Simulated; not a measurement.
# Ru2B2Ba, a composed functional: a self-consistent calculation at fixed positions

Program: an electronic-structure code (development build), plane waves with its own PAW datasets. The cell is disordered. It was generated, and needn't be a real material.

## Input

Lengths are in Å, energies in eV and positions fractional. Keys for the starting density, mixing and convergence are left out.

```yaml
crystal:
  lattice:
    - [4.823763, 0.356609, 0.254839]
    - [0.837713, 4.59066, -0.333495]
    - [0.669564, 0.114543, 4.258059]
  atoms:
    - { symbol: Ru, position: [0.49993, 0.973427, 0.789136] }
    - { symbol: Ru, position: [0.930537, 0.258199, 0.952244] }
    - { symbol: B, position: [0.53893, 0.139334, 0.282974] }
    - { symbol: B, position: [0.463173, 0.478384, 0.811332] }
    - { symbol: Ba, position: [0.129155, 0.710486, 0.393718] }
kpoints:
  mp_grid: { grid: [4, 4, 4], shift: [0.0, 0.5, 0.0] }
magnetization:
  spin_polarized: false
scf:
  occupations: { method: gaussian, width: 0.0214 }
  lower_state_search: "off"
hamiltonian:
  pseudopotentials: { kind: paw }
  xc: { exchange: { slater: 0.68, rpbe: 0.32 }, correlation: lyp }
basis:
  ecutwfc: 420
```

## Result

- Free energy: -17608.4160 eV per cell, -3521.6832 eV per atom (its zero depends on the PAW datasets)
- Energy extrapolated to zero smearing: -17608.4156 eV per cell
- Valence electrons: 48
- k-points at the start of the run: 32
- Spin: not polarised

Electrons near each atom are the smooth valence density's integral over a sphere (radii in Å: Ru 1.40, B 1.15, Ba 1.40). The spheres may overlap, only waves up to 11 Å⁻¹ are summed, and the values aren't ionic charges.

| Atom | Electrons |
|---|---|
| Ru 1 | 15.09 |
| Ru 2 | 14.89 |
| B 3 | 2.44 |
| B 4 | 2.44 |
| Ba 5 | 7.51 |

Long-wave Fourier components of the smooth valence density, as its integral over the cell times exp(-iG·r), in electrons:

| h k l | d, Å | Re | Im |
|---|---|---|---|
| 1 0 0 | 4.579 | -1.08 | 1.04 |
| 0 1 0 | 4.522 | 9.64 | -6.57 |
| 0 0 1 | 4.206 | 10.6 | 11.9 |
| 1 1 0 | 3.730 | -3.38 | -6.24 |
| 1 0 1 | 3.505 | 1.59 | -2.75 |
| 0 1 -1 | 3.196 | -0.81 | -19.9 |
| 0 1 1 | 2.975 | 4.32 | -3.59 |
| 1 1 1 | 2.973 | 6.91 | -18.6 |
| 1 -1 0 | 2.871 | -16.0 | 7.53 |
| 1 0 -1 | 2.806 | 5.66 | 12.7 |
| 1 1 -1 | 2.639 | -5.15 | -2.90 |
| 1 -1 1 | 2.604 | -8.35 | 2.35 |
| 2 1 0 | 2.293 | 13.5 | -4.25 |
| 2 0 0 | 2.290 | 12.6 | 3.81 |

This state isn't known to be the ground state.
